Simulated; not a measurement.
# Cs2SbZnCl6, a composed functional: a self-consistent calculation at fixed positions

Program: an electronic-structure code (development build), plane waves with its own PAW datasets. The cell is a known structure type with other elements put in, at an estimated volume. It was generated, and needn't be a real material.

## Input

Lengths are in Å, energies in eV and positions fractional. Keys for the starting density, mixing and convergence are left out.

```yaml
crystal:
  lattice:
    - [0.0, 5.380662, 5.380662]
    - [5.380662, 0.0, 5.380662]
    - [5.380662, 5.380662, 0.0]
  atoms:
    - { symbol: Cs, position: [0.25, 0.25, 0.25] }
    - { symbol: Cs, position: [0.75, 0.75, 0.75] }
    - { symbol: Sb, position: [0.0, 0.0, 0.0] }
    - { symbol: Zn, position: [0.5, 0.5, 0.5] }
    - { symbol: Cl, position: [0.75373, 0.24627, 0.24627] }
    - { symbol: Cl, position: [0.24627, 0.75373, 0.24627] }
    - { symbol: Cl, position: [0.24627, 0.75373, 0.75373] }
    - { symbol: Cl, position: [0.75373, 0.24627, 0.75373] }
    - { symbol: Cl, position: [0.24627, 0.24627, 0.75373] }
    - { symbol: Cl, position: [0.75373, 0.75373, 0.24627] }
kpoints:
  mp_grid: { grid: [2, 2, 2], shift: [0, 0, 0] }
magnetization:
  spin_polarized: false
scf:
  occupations: { method: fermi_dirac, width: 0.0312 }
hamiltonian:
  pseudopotentials: { kind: paw }
  xc:
    exchange: pbe
    correlation: pbe
    exx: { coeff: 0.331, omega: 0.199 }
basis:
  ecutwfc: 420
```

## Result

The hybrid ran on the mesh above. Its free energy and density were then corrected to a 3×3×3 mesh, by adding the change that a PBE run showed between the two meshes.

- Free energy: -27658.8748 eV per cell, -2765.8875 eV per atom (its zero depends on the PAW datasets)
- Valence electrons: 87
- k-points at the start of the run: 3
- Spin: not polarised

Electrons near each atom are the smooth valence density's integral over a sphere (radii in Å: Cs 1.40, Sb 1.40, Zn 1.40, Cl 1.28). The spheres may overlap, only waves up to 11 Å⁻¹ are summed, and the values aren't ionic charges.

| Atom | Electrons |
|---|---|
| Cs 1 | 6.69 |
| Cs 2 | 6.69 |
| Sb 3 | 12.79 |
| Zn 4 | 10.74 |
| Cl 5 | 6.22 |
| Cl 6 | 6.22 |
| Cl 7 | 6.22 |
| Cl 8 | 6.22 |
| Cl 9 | 6.22 |
| Cl 10 | 6.22 |

Long-wave Fourier components of the smooth valence density, as its integral over the cell times exp(-iG·r), in electrons:

| h k l | d, Å | Re | Im |
|---|---|---|---|
| 0 1 0 | 6.213 | 2.81 | 0.00 |
| 1 0 0 | 6.213 | 2.81 | 0.00 |
| 1 1 1 | 6.213 | 2.81 | 0.00 |
| 0 0 1 | 6.213 | 2.81 | 0.00 |
| 0 1 1 | 5.381 | 21.8 | 0.00 |
| 1 0 1 | 5.381 | 21.8 | 0.00 |
| 1 1 0 | 5.381 | 21.8 | 0.00 |
| 1 2 1 | 3.805 | 19.1 | 0.00 |
| 1 -1 0 | 3.805 | 19.1 | 0.00 |
| 2 1 1 | 3.805 | 19.1 | 0.00 |
| 0 1 -1 | 3.805 | 19.1 | 0.00 |
| 1 0 -1 | 3.805 | 19.1 | 0.00 |
| 1 1 2 | 3.805 | 19.1 | 0.00 |
| 0 2 1 | 3.245 | 0.37 | 0.00 |

This state isn't known to be the ground state.
